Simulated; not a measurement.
# B4Ir4Ca2, a composed functional: a self-consistent calculation at fixed positions

Program: an electronic-structure code (development build), plane waves with its own PAW datasets. The cell is strained, with displaced atoms. It was generated, and needn't be a real material.

## Input

Lengths are in Å, energies in eV and positions fractional. Keys for the starting density, mixing and convergence are left out.

```yaml
crystal:
  lattice:
    - [-0.008359, 4.75876, 3.000235]
    - [0.01789, -4.775002, 3.025818]
    - [5.501119, -0.007088, -3.004328]
  atoms:
    - { symbol: B, position: [0.320489, 0.675395, 0.010492] }
    - { symbol: B, position: [0.688107, 0.301831, 0.013002] }
    - { symbol: B, position: [0.422056, 0.540952, 0.519931] }
    - { symbol: B, position: [0.075449, 0.932069, 0.49058] }
    - { symbol: Ir, position: [0.337116, 0.338249, 0.734847] }
    - { symbol: Ir, position: [0.640997, 0.641527, 0.246044] }
    - { symbol: Ir, position: [0.409879, 0.889045, 0.763696] }
    - { symbol: Ir, position: [0.104082, 0.609901, 0.244946] }
    - { symbol: Ca, position: [0.996395, 0.985102, 0.010455] }
    - { symbol: Ca, position: [0.728693, 0.239446, 0.502267] }
kpoints:
  mp_grid: { grid: [4, 4, 3], shift: [0.0, 0.0, 0.0] }
magnetization:
  spin_polarized: false
scf:
  occupations: { method: fermi_dirac, width: 0.1121 }
  lower_state_search: "off"
hamiltonian:
  pseudopotentials: { kind: paw }
  xc: { exchange: { rpbe: 0.32, slater: 0.68 }, correlation: pbesol }
basis:
  ecutwfc: 420
```

## Result

- Free energy: -50994.4145 eV per cell, -5099.4414 eV per atom (its zero depends on the PAW datasets)
- Energy extrapolated to zero smearing: -50994.3754 eV per cell
- Valence electrons: 100
- k-points at the start of the run: 26
- Spin: not polarised

Electrons near each atom are the smooth valence density's integral over a sphere (radii in Å: B 1.15, Ir 1.40, Ca 1.40). The spheres may overlap, only waves up to 11 Å⁻¹ are summed, and the values aren't ionic charges.

| Atom | Electrons |
|---|---|
| B 1 | 2.90 |
| B 2 | 3.07 |
| B 3 | 2.86 |
| B 4 | 3.14 |
| Ir 5 | 16.33 |
| Ir 6 | 16.19 |
| Ir 7 | 16.21 |
| Ir 8 | 16.27 |
| Ca 9 | 8.44 |
| Ca 10 | 8.43 |

Long-wave Fourier components of the smooth valence density, as the integral over the cell of the density times exp(-iG·r), in electrons:

| h k l | d, Å | Re | Im |
|---|---|---|---|
| 0 0 1 | 5.506 | 0.68 | -0.72 |
| 1 -1 0 | 4.767 | 0.10 | 0.47 |
| 0 1 0 | 4.642 | -9.37 | 10.7 |
| 0 1 -1 | 4.622 | -15.5 | -12.3 |
| 1 0 -1 | 4.614 | -14.3 | 16.4 |
| 1 0 0 | 4.613 | -11.3 | -10.7 |
| 1 -1 -1 | 3.614 | 8.06 | 0.69 |
| 1 -1 1 | 3.594 | 3.54 | 0.33 |
| 1 1 -1 | 3.013 | -0.40 | 1.45 |
| 0 1 1 | 2.988 | 21.1 | 22.7 |
| 1 0 -2 | 2.976 | 16.1 | 17.0 |
| 1 0 1 | 2.975 | 20.3 | -19.3 |
| 0 1 -2 | 2.973 | 18.3 | -19.1 |
| 0 0 2 | 2.753 | -20.9 | -2.62 |

This state isn't known to be the ground state.
